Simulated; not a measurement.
# NaBiCs2Cl6, a composed functional: a self-consistent calculation at fixed positions

Program: an electronic-structure code (development build), plane waves with its own PAW datasets. The cell is a slab in vacuum. It was generated, and needn't be a real material.

## Input

Lengths are in Å, energies in eV and positions fractional. Keys for the starting density, mixing and convergence are left out.

```yaml
crystal:
  lattice:
    - [7.878782, 0.0, 0.0]
    - [3.938398, -6.817106, 0.0]
    - [0.0, 0.0, 16.338105]
  atoms:
    - { symbol: Na, position: [0.210239, 0.207377, 0.241564] }
    - { symbol: Bi, position: [0.528972, 0.549792, 0.050306] }
    - { symbol: Cs, position: [0.53507, 0.554795, 0.340588] }
    - { symbol: Cs, position: [0.874532, 0.874175, 0.142346] }
    - { symbol: Cl, position: [0.557595, 0.031446, 0.339686] }
    - { symbol: Cl, position: [0.035646, 0.538179, 0.341971] }
    - { symbol: Cl, position: [0.875083, 0.36859, 0.150213] }
    - { symbol: Cl, position: [0.371301, 0.867353, 0.139115] }
    - { symbol: Cl, position: [0.372729, 0.374004, 0.14345] }
    - { symbol: Cl, position: [0.042259, 0.045071, 0.349714] }
kpoints:
  mp_grid: { grid: [3, 3, 1], shift: [0.0, 0.0, 0.0] }
magnetization:
  spin_polarized: false
scf:
  occupations: { method: fermi_dirac, width: 0.0174 }
  lower_state_search: "off"
hamiltonian:
  pseudopotentials: { kind: paw }
  xc: { exchange: { rpbe: 0.8, b88: 0.2 }, correlation: pbe }
basis:
  ecutwfc: 420
```

## Result

- Free energy: -31783.6916 eV per cell, -3178.3692 eV per atom (its zero depends on the PAW datasets)
- Energy extrapolated to zero smearing: -31783.6751 eV per cell
- Valence electrons: 84
- k-points at the start of the run: 5
- Spin: not polarised

Electrons near each atom are the smooth valence density's integral over a sphere (radii in Å: Na 1.40, Bi 1.40, Cs 1.40, Cl 1.28). The spheres may overlap, only waves up to 11 Å⁻¹ are summed, and the values aren't ionic charges.

| Atom | Electrons |
|---|---|
| Na 1 | 8.24 |
| Bi 2 | 12.57 |
| Cs 3 | 6.68 |
| Cs 4 | 6.68 |
| Cl 5 | 6.10 |
| Cl 6 | 6.10 |
| Cl 7 | 6.14 |
| Cl 8 | 6.16 |
| Cl 9 | 6.14 |
| Cl 10 | 6.09 |

Long-wave Fourier components of the smooth valence density, as the integral over the cell of the density times exp(-iG·r), in electrons:

| h k l | d, Å | Re | Im |
|---|---|---|---|
| 0 0 1 | 16.338 | 15.8 | -60.8 |
| 0 0 2 | 8.169 | -14.5 | -9.83 |
| 1 0 0 | 6.822 | -10.0 | -4.67 |
| 1 1 0 | 6.821 | 4.69 | -10.1 |
| 0 1 0 | 6.817 | -9.81 | -2.73 |
| 1 0 1 | 6.295 | -17.6 | 2.97 |
| 1 0 -1 | 6.295 | -5.54 | -0.27 |
| 1 1 1 | 6.295 | 4.11 | -1.58 |
| 1 1 -1 | 6.295 | 16.0 | -8.15 |
| 0 1 1 | 6.291 | -16.6 | 5.21 |
| 0 1 -1 | 6.291 | -5.03 | 1.52 |
| 0 0 3 | 5.446 | 7.77 | -16.0 |
| 1 0 2 | 5.236 | -10.7 | 14.6 |
| 1 0 -2 | 5.236 | -10.9 | 1.50 |

This state isn't known to be the ground state.
